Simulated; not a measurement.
# ErBa3, PBE: a self-consistent calculation at fixed positions

Program: an electronic-structure code (development build), plane waves with its own PAW datasets. The cell is a known structure type with other elements put in, then strained and with its atoms displaced. It was generated, and needn't be a real material.

## Input

Lengths are in Å, energies in eV and positions fractional. Keys for the starting density, mixing and convergence are left out.

```yaml
crystal:
  lattice:
    - [4.986412, 0.006331, 0.035422]
    - [0.006331, 5.037787, -0.033721]
    - [0.035422, -0.033721, 5.046792]
  atoms:
    - { symbol: Er, position: [0.975194, 0.981264, 0.989314] }
    - { symbol: Ba, position: [0.996582, 0.481564, 0.496472] }
    - { symbol: Ba, position: [0.497493, 0.989373, 0.517632] }
    - { symbol: Ba, position: [0.49647, 0.510188, 0.994164] }
kpoints:
  mp_grid: { grid: [4, 4, 4], shift: [0.5, 0.5, 0.5] }
magnetization:
  spin_polarized: false
scf:
  occupations: { method: fermi_dirac }
  lower_state_search: "off"
hamiltonian:
  pseudopotentials: { kind: paw }
  xc: pbe
basis:
  ecutwfc: 420
```

## Result

- Free energy: -29932.0577 eV per cell, -7483.0144 eV per atom (its zero depends on the PAW datasets)
- Energy extrapolated to zero smearing: -29931.7297 eV per cell
- Valence electrons: 52
- k-points at the start of the run: 32
- Spin: not polarised

Electrons near each atom are the smooth valence density's integral over a sphere (radii in Å: Er 1.40, Ba 1.40). The spheres may overlap, only waves up to 11 Å⁻¹ are summed, and the values aren't ionic charges.

| Atom | Electrons |
|---|---|
| Er 1 | 20.14 |
| Ba 2 | 7.57 |
| Ba 3 | 7.57 |
| Ba 4 | 7.57 |

Long-wave Fourier components of the smooth valence density, as its integral over the cell times exp(-iG·r), in electrons:

| h k l | d, Å | Re | Im |
|---|---|---|---|
| 0 0 1 | 5.046 | 12.0 | 2.07 |
| 0 1 0 | 5.037 | 11.9 | 2.28 |
| 1 0 0 | 4.986 | 11.7 | 2.76 |
| 0 1 -1 | 3.589 | 11.7 | 0.89 |
| 1 0 1 | 3.572 | 11.2 | 2.68 |
| 1 1 0 | 3.548 | 11.0 | 3.18 |
| 0 1 1 | 3.541 | 11.3 | 3.85 |
| 1 -1 0 | 3.539 | 11.6 | 1.62 |
| 1 0 -1 | 3.522 | 11.5 | 2.03 |
| 1 -1 1 | 2.924 | 23.7 | 1.16 |
| 1 1 1 | 2.904 | 22.8 | 5.16 |
| 1 1 -1 | 2.902 | 23.2 | 3.63 |
| 1 -1 -1 | 2.871 | 23.3 | -0.44 |
| 0 0 2 | 2.523 | 19.6 | 1.50 |

This state isn't known to be the ground state.
